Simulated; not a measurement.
# CoRu3Lu4, a composed functional: a self-consistent calculation at fixed positions

Program: an electronic-structure code (development build), plane waves with its own PAW datasets. The cell is a crystal's, with a point defect. It was generated, and needn't be a real material.

## Input

Lengths are in Å, energies in eV and positions fractional. Keys for the starting density, mixing and convergence are left out.

```yaml
crystal:
  lattice:
    - [3.351843, -0.131715, -3.404899]
    - [0.031342, 7.001823, 0.294773]
    - [3.21604, 0.163058, 3.269096]
  atoms:
    - { symbol: Co, position: [0.001137, 0.245331, 0.502685] }
    - { symbol: Ru, position: [0.992425, 0.740028, 0.479708] }
    - { symbol: Ru, position: [0.496245, 0.245089, 0.988637] }
    - { symbol: Ru, position: [0.49385, 0.738493, 0.98779] }
    - { symbol: Lu, position: [0.007177, 0.010888, 0.988914] }
    - { symbol: Lu, position: [0.98198, 0.510087, 0.998164] }
    - { symbol: Lu, position: [0.498792, 0.99832, 0.536035] }
    - { symbol: Lu, position: [0.506353, 0.487645, 0.492049] }
kpoints:
  mp_grid: { grid: [4, 3, 4], shift: [0.5, 0.5, 0.5] }
magnetization:
  spin_polarized: false
scf:
  occupations: { method: gaussian, width: 0.0911 }
  lower_state_search: "off"
hamiltonian:
  pseudopotentials: { kind: paw }
  xc:
    exchange: { pbe: { weight: 1.0, kappa: 0.969, mu: 0.1823 } }
    correlation: { pbe: { weight: 1.0, beta: 0.0462 } }
basis:
  ecutwfc: 420
```

## Result

- Free energy: -81497.2483 eV per cell, -10187.1560 eV per atom (its zero depends on the PAW datasets)
- Energy extrapolated to zero smearing: -81497.2287 eV per cell
- Valence electrons: 165
- k-points at the start of the run: 24
- Spin: not polarised

Electrons near each atom are the smooth valence density's integral over a sphere (radii in Å: Co 1.39, Ru 1.40, Lu 1.40). The spheres may overlap, only waves up to 11 Å⁻¹ are summed, and the values aren't ionic charges.

| Atom | Electrons |
|---|---|
| Co 1 | 16.49 |
| Ru 2 | 15.09 |
| Ru 3 | 15.14 |
| Ru 4 | 15.11 |
| Lu 5 | 23.06 |
| Lu 6 | 23.09 |
| Lu 7 | 23.09 |
| Lu 8 | 23.09 |

Long-wave Fourier components of the smooth valence density, as its integral over the cell times exp(-iG·r), in electrons:

| h k l | d, Å | Re | Im |
|---|---|---|---|
| 0 1 0 | 6.982 | -0.99 | -3.18 |
| 1 0 0 | 4.772 | 1.80 | 1.82 |
| 0 0 1 | 4.577 | -1.48 | 5.87 |
| 1 -1 0 | 4.042 | 0.82 | -3.07 |
| 0 1 1 | 3.953 | 1.86 | 10.2 |
| 1 1 0 | 3.845 | -0.44 | -5.17 |
| 0 1 -1 | 3.714 | -1.41 | -2.73 |
| 0 2 0 | 3.491 | 27.8 | -6.10 |
| 1 0 -1 | 3.326 | 27.1 | 4.00 |
| 1 0 1 | 3.282 | 27.4 | -4.80 |
| 1 -1 -1 | 3.108 | 1.51 | 0.14 |
| 1 1 1 | 2.984 | 2.50 | -3.53 |
| 1 -1 1 | 2.956 | -1.74 | -7.36 |
| 1 1 -1 | 2.906 | -0.95 | 3.61 |

This state isn't known to be the ground state.
